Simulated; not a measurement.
# SmRh2P2, PBE: a self-consistent calculation at fixed positions

Program: an electronic-structure code (development build), plane waves with its own PAW datasets. The cell is a known structure type with other elements put in, then strained and with its atoms displaced. It was generated, and needn't be a real material.

## Input

Lengths are in Å, energies in eV and positions fractional. Keys for the starting density, mixing and convergence are left out.

```yaml
crystal:
  lattice:
    - [-0.001095, 3.811324, -0.003966]
    - [3.73901, -0.001095, -0.049609]
    - [1.95189, 1.911744, -6.245188]
  atoms:
    - { symbol: Sm, position: [0.011124, 0.997111, 1.5e-05] }
    - { symbol: Rh, position: [0.750245, 0.244312, 0.499414] }
    - { symbol: Rh, position: [0.26498, 0.767936, 0.502247] }
    - { symbol: P, position: [0.349351, 0.365171, 0.279034] }
    - { symbol: P, position: [0.638388, 0.636033, 0.729969] }
kpoints:
  mp_grid: { grid: [5, 5, 3], shift: [0.0, 0.5, 0.0] }
magnetization:
  spin_polarized: false
scf:
  occupations: { method: fermi_dirac }
  lower_state_search: "off"
hamiltonian:
  pseudopotentials: { kind: paw }
  xc: pbe
basis:
  ecutwfc: 420
```

## Result

- Free energy: -22562.0164 eV per cell, -4512.4033 eV per atom (its zero depends on the PAW datasets)
- Energy extrapolated to zero smearing: -22561.6231 eV per cell
- Valence electrons: 60
- k-points at the start of the run: 38
- Spin: not polarised

Electrons near each atom are the smooth valence density's integral over a sphere (radii in Å: Sm 1.40, Rh 1.40, P 1.39). The spheres may overlap, only waves up to 11 Å⁻¹ are summed, and the values aren't ionic charges.

| Atom | Electrons |
|---|---|
| Sm 1 | 13.67 |
| Rh 2 | 16.73 |
| Rh 3 | 16.73 |
| P 4 | 5.06 |
| P 5 | 4.97 |

Long-wave Fourier components of the smooth valence density, as its integral over the cell times exp(-iG·r), in electrons:

| h k l | d, Å | Re | Im |
|---|---|---|---|
| 0 0 1 | 6.217 | -18.0 | 0.19 |
| 1 0 1 | 3.646 | 8.11 | -0.83 |
| 1 0 0 | 3.642 | 5.97 | -0.79 |
| 0 1 1 | 3.606 | 4.92 | 0.38 |
| 0 1 0 | 3.554 | 8.63 | 0.13 |
| 0 0 2 | 3.108 | 27.3 | 0.00 |
| 0 1 2 | 2.813 | 12.5 | -0.10 |
| 1 0 2 | 2.808 | 9.24 | -0.54 |
| 1 0 -1 | 2.803 | 11.4 | -0.43 |
| 0 1 -1 | 2.740 | 8.90 | 0.25 |
| 1 -1 0 | 2.670 | -8.98 | -0.37 |
| 1 1 1 | 2.668 | -8.71 | 1.38 |
| 1 1 2 | 2.470 | 24.2 | -2.06 |
| 1 -1 -1 | 2.469 | 24.2 | -0.72 |

This state isn't known to be the ground state.
